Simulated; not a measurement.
# NdZn2, PBE: a self-consistent calculation at fixed positions

Program: an electronic-structure code (development build), plane waves with its own PAW datasets. The cell is a known structure type with other elements put in, at an estimated volume. It was generated, and needn't be a real material.

## Input

Lengths are in Å, energies in eV and positions fractional. Keys for the starting density, mixing and convergence are left out.

```yaml
crystal:
  lattice:
    - [0.0, 3.541133, 0.0]
    - [3.541133, 0.0, 0.0]
    - [1.770566, 1.770566, -4.431264]
  atoms:
    - { symbol: Nd, position: [0.0, 0.0, 0.0] }
    - { symbol: Zn, position: [0.326, 0.326, 0.348] }
    - { symbol: Zn, position: [0.674, 0.674, 0.652] }
kpoints:
  mp_grid: { grid: [6, 6, 4], shift: [0.5, 0.5, 0.5] }
magnetization:
  spin_polarized: false
scf:
  occupations: { method: fermi_dirac }
  lower_state_search: "off"
hamiltonian:
  pseudopotentials: { kind: paw }
  xc: pbe
basis:
  ecutwfc: 420
```

## Result

- Free energy: -13967.6270 eV per cell, -4655.8757 eV per atom (its zero depends on the PAW datasets)
- Energy extrapolated to zero smearing: -13967.3503 eV per cell
- Valence electrons: 38
- k-points at the start of the run: 42
- Spin: not polarised

Electrons near each atom are the smooth valence density's integral over a sphere (radii in Å: Nd 1.40, Zn 1.40). The spheres may overlap, only waves up to 11 Å⁻¹ are summed, and the values aren't ionic charges.

| Atom | Electrons |
|---|---|
| Nd 1 | 11.69 |
| Zn 2 | 11.33 |
| Zn 3 | 11.33 |

Long-wave Fourier components of the smooth valence density, as its integral over the cell times exp(-iG·r), in electrons:

| h k l | d, Å | Re | Im |
|---|---|---|---|
| 0 0 1 | 4.431 | -1.98 | 0.00 |
| 0 1 0 | 3.288 | -0.88 | 0.00 |
| 0 1 1 | 3.288 | -0.88 | 0.00 |
| 1 0 0 | 3.288 | -0.88 | 0.00 |
| 1 0 1 | 3.288 | -0.88 | 0.00 |
| 1 1 1 | 2.504 | 20.0 | 0.00 |
| 1 -1 0 | 2.504 | 20.0 | 0.00 |
| 0 1 -1 | 2.268 | 18.1 | 0.00 |
| 1 0 -1 | 2.268 | 18.1 | 0.00 |
| 0 1 2 | 2.268 | 18.1 | 0.00 |
| 1 0 2 | 2.268 | 18.1 | 0.00 |
| 0 0 2 | 2.216 | -0.53 | 0.00 |
| 1 -1 1 | 2.180 | -3.91 | 0.00 |
| 1 -1 -1 | 2.180 | -3.91 | 0.00 |

This state isn't known to be the ground state.
